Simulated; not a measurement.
# F6La2, a composed functional: a self-consistent calculation at fixed positions

Program: an electronic-structure code (development build), plane waves with its own PAW datasets. The cell is strained, with displaced atoms. It was generated, and needn't be a real material.

## Input

Lengths are in Å, energies in eV and positions fractional. Keys for the starting density, mixing and convergence are left out.

```yaml
crystal:
  lattice:
    - [-1.903674, 1.912292, 3.370111]
    - [3.805884, -0.041482, 0.022937]
    - [1.82071, 5.68615, -3.388589]
  atoms:
    - { symbol: F, position: [0.351929, 0.815264, 0.87073] }
    - { symbol: F, position: [0.915093, 0.797602, 0.396501] }
    - { symbol: F, position: [0.084971, 0.244619, 0.63026] }
    - { symbol: F, position: [0.598115, 0.168655, 0.108429] }
    - { symbol: La, position: [0.944912, 0.021394, 0.00279] }
    - { symbol: La, position: [0.501745, 0.006235, 0.542154] }
    - { symbol: F, position: [0.207369, 0.414407, 0.265675] }
    - { symbol: F, position: [0.786313, 0.530745, 0.797851] }
kpoints:
  mp_grid: { grid: [5, 5, 3], shift: [0.0, 0.5, 0.5] }
magnetization:
  spin_polarized: false
scf:
  occupations: { method: fermi_dirac, width: 0.1038 }
  lower_state_search: "off"
hamiltonian:
  pseudopotentials: { kind: paw }
  xc: { exchange: { rpw86: 0.12, pbe: 0.88 }, correlation: pbe }
basis:
  ecutwfc: 420
```

## Result

- Free energy: -17381.9282 eV per cell, -2172.7410 eV per atom (its zero depends on the PAW datasets)
- Energy extrapolated to zero smearing: -17381.9282 eV per cell
- Valence electrons: 64
- k-points at the start of the run: 38
- Spin: not polarised

Electrons near each atom are the smooth valence density's integral over a sphere (radii in Å: F 0.96, La 1.40). The spheres may overlap, only waves up to 11 Å⁻¹ are summed, and the values aren't ionic charges.

| Atom | Electrons |
|---|---|
| F 1 | 6.78 |
| F 2 | 6.73 |
| F 3 | 6.77 |
| F 4 | 6.79 |
| La 5 | 8.29 |
| La 6 | 8.11 |
| F 7 | 6.71 |
| F 8 | 6.77 |

Long-wave Fourier components of the smooth valence density, as its integral over the cell times exp(-iG·r), in electrons:

| h k l | d, Å | Re | Im |
|---|---|---|---|
| 0 0 1 | 6.639 | 1.56 | 3.21 |
| 1 0 0 | 3.873 | 4.65 | 0.68 |
| 1 0 -1 | 3.386 | -2.56 | 3.42 |
| 0 1 0 | 3.334 | 5.76 | -2.67 |
| 0 0 2 | 3.320 | 0.27 | 1.83 |
| 1 -1 0 | 3.317 | -2.63 | 1.69 |
| 1 0 1 | 3.306 | -5.87 | 2.35 |
| 1 -1 -1 | 3.301 | -7.77 | 2.94 |
| 0 1 1 | 3.279 | -2.18 | -0.87 |
| 0 1 -1 | 2.749 | 4.29 | -0.01 |
| 1 -1 1 | 2.718 | -3.55 | -4.99 |
| 1 -1 -2 | 2.691 | -7.32 | -3.20 |
| 0 1 2 | 2.659 | -3.73 | -2.92 |
| 1 0 -2 | 2.555 | -1.81 | 0.28 |

This state isn't known to be the ground state.
